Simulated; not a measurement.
# GeAg2Se4Ba, LDA: a self-consistent calculation at fixed positions

Program: an electronic-structure code (development build), plane waves with its own PAW datasets. The cell is a known structure type with other elements put in, then strained and with its atoms displaced. It was generated, and needn't be a real material.

## Input

Lengths are in Å, energies in eV and positions fractional. Keys for the starting density, mixing and convergence are left out.

```yaml
crystal:
  lattice:
    - [-3.544086, 3.606776, 4.214565]
    - [3.603526, -3.644428, 4.297256]
    - [3.492851, 3.593192, -4.246632]
  atoms:
    - { symbol: Ge, position: [0.456828, 0.537622, 0.966061] }
    - { symbol: Ag, position: [0.753091, 0.206736, 0.477811] }
    - { symbol: Ag, position: [0.304469, 0.786255, 0.556027] }
    - { symbol: Se, position: [0.518216, 0.519688, 0.375411] }
    - { symbol: Se, position: [0.449119, 0.843869, 0.006792] }
    - { symbol: Se, position: [0.109775, 0.157184, 0.576173] }
    - { symbol: Se, position: [0.868547, 0.504452, 0.039661] }
    - { symbol: Ba, position: [0.989437, 0.014211, 0.980753] }
kpoints:
  mp_grid: { grid: [4, 4, 4], shift: [0.0, 0.5, 0.5] }
magnetization:
  spin_polarized: false
scf:
  occupations: { method: fermi_dirac }
  lower_state_search: "off"
hamiltonian:
  pseudopotentials: { kind: paw }
  xc: lda
basis:
  ecutwfc: 420
```

## Result

- Free energy: -46447.4439 eV per cell, -5805.9305 eV per atom (its zero depends on the PAW datasets)
- Energy extrapolated to zero smearing: -46447.4404 eV per cell
- Valence electrons: 126
- k-points at the start of the run: 32
- Spin: not polarised

Electrons near each atom are the smooth valence density's integral over a sphere (radii in Å: Ge 1.40, Ag 1.40, Se 1.40, Ba 1.40). The spheres may overlap, only waves up to 11 Å⁻¹ are summed, and the values aren't ionic charges.

| Atom | Electrons |
|---|---|
| Ge 1 | 13.44 |
| Ag 2 | 18.15 |
| Ag 3 | 17.99 |
| Se 4 | 14.95 |
| Se 5 | 15.58 |
| Se 6 | 15.17 |
| Se 7 | 14.89 |
| Ba 8 | 7.31 |

Long-wave Fourier components of the smooth valence density, as the integral over the cell of the density times exp(-iG·r), in electrons:

| h k l | d, Å | Re | Im |
|---|---|---|---|
| 0 1 -1 | 5.520 | -14.5 | 8.47 |
| 0 1 0 | 5.488 | -9.41 | 4.47 |
| 1 0 0 | 5.473 | -17.0 | -3.23 |
| 1 0 -1 | 5.413 | -19.4 | -1.47 |
| 1 -1 0 | 5.090 | -7.88 | 15.5 |
| 0 0 1 | 5.018 | -8.22 | -0.76 |
| 1 1 -1 | 4.255 | -34.5 | -1.91 |
| 1 -1 1 | 3.600 | -0.75 | -5.91 |
| 1 -1 -1 | 3.548 | 8.43 | -3.16 |
| 0 2 -1 | 3.291 | 36.9 | 30.4 |
| 1 1 0 | 3.252 | 36.8 | -37.0 |
| 1 1 -2 | 3.239 | 40.2 | -44.2 |
| 2 0 -1 | 3.239 | 31.0 | 33.2 |
| 1 -2 1 | 3.033 | 9.14 | 10.9 |

This state isn't known to be the ground state.
